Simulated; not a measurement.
# Ir3LaSi2, a composed functional: a self-consistent calculation at fixed positions

Program: an electronic-structure code (development build), plane waves with its own PAW datasets. The cell is a known structure type with other elements put in, then strained and with its atoms displaced. It was generated, and needn't be a real material.

## Input

Lengths are in Å, energies in eV and positions fractional. Keys for the starting density, mixing and convergence are left out.

```yaml
crystal:
  lattice:
    - [5.611128, -0.017999, 0.124552]
    - [-2.821152, 4.832345, 0.048514]
    - [0.087062, 0.089423, 3.977229]
  atoms:
    - { symbol: Ir, position: [0.509696, 0.973214, 0.466642], spin: 1.0 }
    - { symbol: Ir, position: [0.431004, 0.453339, 0.532999], spin: 1.0 }
    - { symbol: Ir, position: [0.950227, 0.444422, 0.592048], spin: 1.0 }
    - { symbol: La, position: [0.980088, 0.037748, 0.008879], spin: 0.0 }
    - { symbol: Si, position: [0.344003, 0.668945, 0.024863], spin: 0.0 }
    - { symbol: Si, position: [0.641232, 0.333807, 0.026876], spin: 0.0 }
kpoints:
  mp_grid: { grid: [2, 2, 3], shift: [0, 0, 0] }
magnetization:
  spin_polarized: true
scf:
  occupations: { method: fermi_dirac }
hamiltonian:
  pseudopotentials: { kind: paw }
  xc:
    exchange: pbe
    correlation: pbe
    exx: { coeff: 0.298, omega: 0.212 }
basis:
  ecutwfc: 420
```

## Result

The hybrid ran on the mesh above. Its free energy and density were then corrected to a 4×4×5 mesh, by adding the change that a PBE run showed between the two meshes.

- Free energy: -43344.6885 eV per cell, -7224.1147 eV per atom (its zero depends on the PAW datasets)
- Valence electrons: 70
- k-points at the start of the run: 8
- Spin: collinear, with every site's spin moment under 0.01 μB

Electrons near each atom are the smooth valence density's integral over a sphere (radii in Å: Ir 1.40, La 1.40, Si 1.40). The spheres may overlap, only waves up to 11 Å⁻¹ are summed, and the values aren't ionic charges.

| Atom | Electrons |
|---|---|
| Ir 1 | 16.22 |
| Ir 2 | 16.19 |
| Ir 3 | 16.23 |
| La 4 | 8.25 |
| Si 5 | 3.73 |
| Si 6 | 3.84 |

Long-wave Fourier components of the smooth valence density, as its integral over the cell times exp(-iG·r), in electrons:

| h k l | d, Å | Re | Im |
|---|---|---|---|
| 1 -1 0 | 4.863 | -8.81 | 8.04 |
| 1 0 0 | 4.830 | -8.91 | 0.07 |
| 0 1 0 | 4.819 | -7.95 | -8.07 |
| 0 0 1 | 3.971 | -25.1 | 5.86 |
| 1 0 1 | 3.164 | 13.3 | 7.27 |
| 0 1 1 | 3.136 | 13.8 | -6.51 |
| 1 -1 1 | 3.099 | 11.4 | -4.06 |
| 1 -1 -1 | 3.053 | 11.1 | -1.07 |
| 0 1 -1 | 2.998 | 7.51 | 12.4 |
| 1 0 -1 | 2.980 | 13.9 | -4.12 |
| 2 -1 0 | 2.804 | -3.33 | -8.59 |
| 1 -2 0 | 2.797 | -4.83 | 3.64 |
| 1 1 0 | 2.778 | -4.70 | -1.02 |
| 2 -2 0 | 2.432 | 23.5 | -0.19 |

This state isn't known to be the ground state.
